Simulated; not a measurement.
# B6Cr2Th, a composed functional: a self-consistent calculation at fixed positions

Program: an electronic-structure code (development build), plane waves with its own PAW datasets. The cell is strained, with displaced atoms. It was generated, and needn't be a real material.

## Input

Lengths are in Å, energies in eV and positions fractional. Keys for the starting density, mixing and convergence are left out.

```yaml
crystal:
  lattice:
    - [-1.550381, 3.279768, 4.133068]
    - [3.11544, -0.008518, 0.012255]
    - [1.532603, 3.246398, -4.113484]
  atoms:
    - { symbol: B, position: [0.534156, 0.298595, 0.932452] }
    - { symbol: B, position: [0.067976, 0.320849, 0.455993] }
    - { symbol: B, position: [0.469321, 0.701505, 0.07388] }
    - { symbol: B, position: [0.932143, 0.715122, 0.537799] }
    - { symbol: Cr, position: [0.345504, 0.861021, 0.652274] }
    - { symbol: Cr, position: [0.660422, 0.143649, 0.353743] }
    - { symbol: Th, position: [0.004624, 0.010714, 0.998685] }
    - { symbol: B, position: [0.64499, 0.510254, 0.639649] }
    - { symbol: B, position: [0.356768, 0.498826, 0.354094] }
kpoints:
  mp_grid: { grid: [2, 4, 2], shift: [0, 0, 0] }
magnetization:
  spin_polarized: false
scf:
  occupations: { method: fermi_dirac }
hamiltonian:
  pseudopotentials: { kind: paw }
  xc:
    exchange: pbe
    correlation: pbe
    exx: [{ coeff: 0.246, omega: 0.588 }, { coeff: 0.039 }]
basis:
  ecutwfc: 420
```

## Result

The hybrid ran on the mesh above. Its free energy and density were then corrected to a 4×6×4 mesh, by adding the change that a PBE run showed between the two meshes.

- Free energy: -20928.5499 eV per cell, -2325.3944 eV per atom (its zero depends on the PAW datasets)
- Valence electrons: 58
- k-points at the start of the run: 12
- Spin: not polarised

Electrons near each atom are the smooth valence density's integral over a sphere (radii in Å: B 1.15, Cr 1.40, Th 1.40). The spheres may overlap, only waves up to 11 Å⁻¹ are summed, and the values aren't ionic charges.

| Atom | Electrons |
|---|---|
| B 1 | 3.36 |
| B 2 | 3.40 |
| B 3 | 3.41 |
| B 4 | 3.42 |
| Cr 5 | 14.35 |
| Cr 6 | 14.44 |
| Th 7 | 8.75 |
| B 8 | 3.46 |
| B 9 | 3.48 |

Long-wave Fourier components of the smooth valence density, as the integral over the cell of the density times exp(-iG·r), in electrons:

| h k l | d, Å | Re | Im |
|---|---|---|---|
| 1 0 0 | 5.135 | -8.45 | 0.08 |
| 0 0 1 | 5.105 | -9.48 | 0.11 |
| 1 0 -1 | 4.129 | -3.70 | -0.32 |
| 1 0 1 | 3.263 | 17.4 | -0.82 |
| 0 1 0 | 2.922 | 10.8 | -0.23 |
| 1 -1 -1 | 2.907 | 8.26 | 0.14 |
| 1 -1 0 | 2.817 | -12.6 | 0.27 |
| 0 1 1 | 2.805 | -12.7 | 0.38 |
| 2 0 0 | 2.568 | -1.25 | 0.07 |
| 0 0 2 | 2.553 | 0.19 | 0.23 |
| 2 0 -1 | 2.542 | 17.7 | -0.40 |
| 1 0 -2 | 2.531 | 17.2 | 0.18 |
| 0 1 -1 | 2.332 | 6.67 | -0.34 |
| 1 1 0 | 2.331 | 7.19 | -0.23 |

This state isn't known to be the ground state. Spin polarisation was switched off, and a magnetic state may lie much lower.
